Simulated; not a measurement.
# V2Cl6, a composed functional: a self-consistent calculation at fixed positions

Program: an electronic-structure code (development build), plane waves with its own PAW datasets. The cell is a slab in vacuum. It was generated, and needn't be a real material.

## Input

Lengths are in Å, energies in eV and positions fractional. Keys for the starting density, mixing and convergence are left out.

```yaml
crystal:
  lattice:
    - [6.005182, 0.0, 0.0]
    - [3.101757, 5.236268, 0.0]
    - [0.0, 0.0, 15.145591]
  atoms:
    - { symbol: V, position: [0.292023, 0.270614, 0.059998], spin: 2.0 }
    - { symbol: V, position: [0.649311, 0.615469, 0.025998], spin: 2.0 }
    - { symbol: Cl, position: [0.972236, 0.320532, 0.151192] }
    - { symbol: Cl, position: [0.652772, 0.940012, 0.127038] }
    - { symbol: Cl, position: [0.284948, 0.660555, 0.133741] }
    - { symbol: Cl, position: [0.609311, 0.330142, 0.327559] }
    - { symbol: Cl, position: [0.000194, 0.596699, 0.343299] }
    - { symbol: Cl, position: [0.297227, 0.940774, 0.33886] }
kpoints:
  mp_grid: { grid: [4, 4, 1], shift: [0.5, 0.5, 0.0] }
magnetization:
  spin_polarized: true
scf:
  occupations: { method: fermi_dirac }
hamiltonian:
  pseudopotentials: { kind: paw }
  xc: { exchange: r2scan, correlation: pbe }
basis:
  ecutwfc: 500
```

## Result

- Free energy: -12335.0011 eV per cell, -1541.8751 eV per atom (its zero depends on the PAW datasets)
- Energy extrapolated to zero smearing: -12334.9331 eV per cell
- Valence electrons: 68
- k-points at the start of the run: 8
- Spin: collinear
- Total spin moment of the cell: about 4.0 μB

Electrons near each atom are the smooth valence density's integral over a sphere (radii in Å: V 1.40, Cl 1.28). The spheres may overlap, only waves up to 11 Å⁻¹ are summed, and the values aren't ionic charges. The spin moments are the program's own, from other spheres that don't overlap.

| Atom | Electrons | Spin moment, μB |
|---|---|---|
| V 1 | 11.88 | 2.26 |
| V 2 | 11.59 | 2.69 |
| Cl 3 | 6.23 | -0.05 |
| Cl 4 | 6.25 | -0.03 |
| Cl 5 | 6.17 | -0.03 |
| Cl 6 | 5.90 | -0.81 |
| Cl 7 | 5.89 | -0.84 |
| Cl 8 | 5.89 | -0.84 |

Long-wave Fourier components of the smooth valence density, as the integral over the cell of the density times exp(-iG·r), in electrons:

| h k l | d, Å | Re | Im |
|---|---|---|---|
| 0 0 1 | 15.146 | 26.6 | -40.0 |
| 0 0 2 | 7.573 | 8.07 | -13.9 |
| 1 1 0 | 5.252 | -10.9 | -7.26 |
| 0 1 0 | 5.236 | -11.7 | -1.42 |
| 1 0 0 | 5.167 | -8.28 | -3.46 |
| 0 0 3 | 5.048 | 16.2 | -24.5 |
| 1 1 1 | 4.962 | -12.0 | -2.90 |
| 1 1 -1 | 4.962 | -9.63 | -9.36 |
| 0 1 1 | 4.949 | -9.62 | 2.27 |
| 0 1 -1 | 4.949 | -6.11 | -5.66 |
| 1 0 1 | 4.890 | -12.3 | 1.54 |
| 1 0 -1 | 4.890 | -4.86 | -1.32 |
| 1 1 2 | 4.316 | -9.36 | 2.42 |
| 1 1 -2 | 4.316 | -8.41 | -13.0 |

This state isn't known to be the ground state.
